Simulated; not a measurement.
# Eu3YbPd4Ge4, PBE: a self-consistent calculation at fixed positions

Program: an electronic-structure code (development build), plane waves with its own PAW datasets. The cell is a crystal's, with a point defect. It was generated, and needn't be a real material.

## Input

Lengths are in Å, energies in eV and positions fractional. Keys for the starting density, mixing and convergence are left out.

```yaml
crystal:
  lattice:
    - [6.161274, -0.090865, -0.04988]
    - [-0.090203, 5.92284, -0.01165]
    - [-2.519688, 0.023003, 6.949649]
  atoms:
    - { symbol: Eu, position: [0.299479, 0.147176, 0.120887] }
    - { symbol: Eu, position: [0.202997, 0.607857, 0.39888] }
    - { symbol: Yb, position: [0.669446, 0.848301, 0.885552] }
    - { symbol: Eu, position: [0.84312, 0.400255, 0.605848] }
    - { symbol: Pd, position: [0.930253, 0.112119, 0.277843] }
    - { symbol: Pd, position: [0.561761, 0.613002, 0.208828] }
    - { symbol: Pd, position: [0.095224, 0.916472, 0.68658] }
    - { symbol: Pd, position: [0.454974, 0.361782, 0.818934] }
    - { symbol: Ge, position: [0.293136, 0.09714, 0.528652] }
    - { symbol: Ge, position: [0.191051, 0.647679, 0.911425] }
    - { symbol: Ge, position: [0.691315, 0.858567, 0.441238] }
    - { symbol: Ge, position: [0.796808, 0.375607, 0.041461] }
kpoints:
  mp_grid: { grid: [3, 3, 3], shift: [0.5, 0.5, 0.5] }
magnetization:
  spin_polarized: false
scf:
  occupations: { method: fermi_dirac }
  lower_state_search: "off"
hamiltonian:
  pseudopotentials: { kind: paw }
  xc: pbe
basis:
  ecutwfc: 420
```

## Result

- Free energy: -85153.2801 eV per cell, -7096.1067 eV per atom (its zero depends on the PAW datasets)
- Energy extrapolated to zero smearing: -85151.9438 eV per cell
- Valence electrons: 203
- k-points at the start of the run: 14
- Spin: not polarised

Electrons near each atom are the smooth valence density's integral over a sphere (radii in Å: Eu 1.40, Yb 1.40, Pd 1.40, Ge 1.40). The spheres may overlap, only waves up to 11 Å⁻¹ are summed, and the values aren't ionic charges.

| Atom | Electrons |
|---|---|
| Eu 1 | 14.77 |
| Eu 2 | 14.80 |
| Yb 3 | 21.99 |
| Eu 4 | 14.75 |
| Pd 5 | 17.56 |
| Pd 6 | 17.59 |
| Pd 7 | 17.70 |
| Pd 8 | 17.57 |
| Ge 9 | 13.42 |
| Ge 10 | 13.22 |
| Ge 11 | 13.31 |
| Ge 12 | 13.46 |

Long-wave Fourier components of the smooth valence density, as its integral over the cell times exp(-iG·r), in electrons:

| h k l | d, Å | Re | Im |
|---|---|---|---|
| 0 0 1 | 6.929 | 4.16 | 3.67 |
| 0 1 0 | 5.921 | 3.55 | 6.19 |
| 1 0 0 | 5.773 | -4.84 | 2.61 |
| 1 0 -1 | 5.471 | -26.5 | 11.0 |
| 0 1 -1 | 4.511 | -6.01 | -3.25 |
| 0 1 1 | 4.492 | -21.2 | 0.95 |
| 1 -1 0 | 4.196 | 19.8 | 3.46 |
| 1 1 0 | 4.074 | 6.27 | -11.3 |
| 1 -1 -1 | 4.069 | -21.3 | 10.3 |
| 1 1 -1 | 3.970 | 19.9 | 9.04 |
| 1 0 1 | 3.828 | -15.2 | 8.75 |
| 1 0 -2 | 3.570 | 5.25 | 15.9 |
| 0 0 2 | 3.465 | -0.92 | 12.9 |
| 1 -1 1 | 3.247 | 27.0 | -3.18 |

This state isn't known to be the ground state.
